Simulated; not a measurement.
# CeCd2Mg, PBE: a self-consistent calculation at fixed positions

Program: an electronic-structure code (development build), plane waves with its own PAW datasets. The cell is a known structure type with other elements put in, then strained and with its atoms displaced. It was generated, and needn't be a real material.

## Input

Lengths are in Å, energies in eV and positions fractional. Keys for the starting density, mixing and convergence are left out.

```yaml
crystal:
  lattice:
    - [-0.002578, 3.711056, 3.722983]
    - [3.720071, -0.002215, 3.72262]
    - [3.713581, 3.704203, 0.004275]
  atoms:
    - { symbol: Ce, position: [0.993311, 0.001694, 0.010473] }
    - { symbol: Cd, position: [0.25418, 0.254109, 0.246433] }
    - { symbol: Cd, position: [0.753328, 0.750109, 0.756253] }
    - { symbol: Mg, position: [0.485534, 0.509466, 0.511959] }
kpoints:
  mp_grid: { grid: [4, 4, 4], shift: [0.0, 0.5, 0.0] }
magnetization:
  spin_polarized: false
scf:
  occupations: { method: fermi_dirac }
  lower_state_search: "off"
hamiltonian:
  pseudopotentials: { kind: paw }
  xc: pbe
basis:
  ecutwfc: 420
```

## Result

- Free energy: -25009.3358 eV per cell, -6252.3340 eV per atom (its zero depends on the PAW datasets)
- Energy extrapolated to zero smearing: -25009.1961 eV per cell
- Valence electrons: 62
- k-points at the start of the run: 32
- Spin: not polarised

Electrons near each atom are the smooth valence density's integral over a sphere (radii in Å: Ce 1.40, Cd 1.40, Mg 1.40). The spheres may overlap, only waves up to 11 Å⁻¹ are summed, and the values aren't ionic charges.

| Atom | Electrons |
|---|---|
| Ce 1 | 9.34 |
| Cd 2 | 18.79 |
| Cd 3 | 18.79 |
| Mg 4 | 8.79 |

Long-wave Fourier components of the smooth valence density, as its integral over the cell times exp(-iG·r), in electrons:

| h k l | d, Å | Re | Im |
|---|---|---|---|
| 1 0 0 | 4.294 | -1.02 | -0.43 |
| 0 1 0 | 4.294 | -1.36 | 0.42 |
| 1 1 1 | 4.290 | -1.47 | 0.13 |
| 0 0 1 | 4.284 | 0.04 | 0.13 |
| 1 1 0 | 3.721 | -16.6 | 1.57 |
| 0 1 1 | 3.718 | -16.7 | -0.85 |
| 1 0 1 | 3.709 | -16.6 | 0.95 |
| 1 2 1 | 2.631 | 34.4 | -2.27 |
| 1 -1 0 | 2.629 | 34.4 | 0.93 |
| 1 0 -1 | 2.629 | 34.3 | 1.10 |
| 2 1 1 | 2.628 | 34.4 | -1.33 |
| 0 1 -1 | 2.625 | 34.4 | 0.18 |
| 1 1 2 | 2.623 | 34.3 | -2.44 |
| 2 2 1 | 2.244 | -3.72 | 0.07 |

This state isn't known to be the ground state.
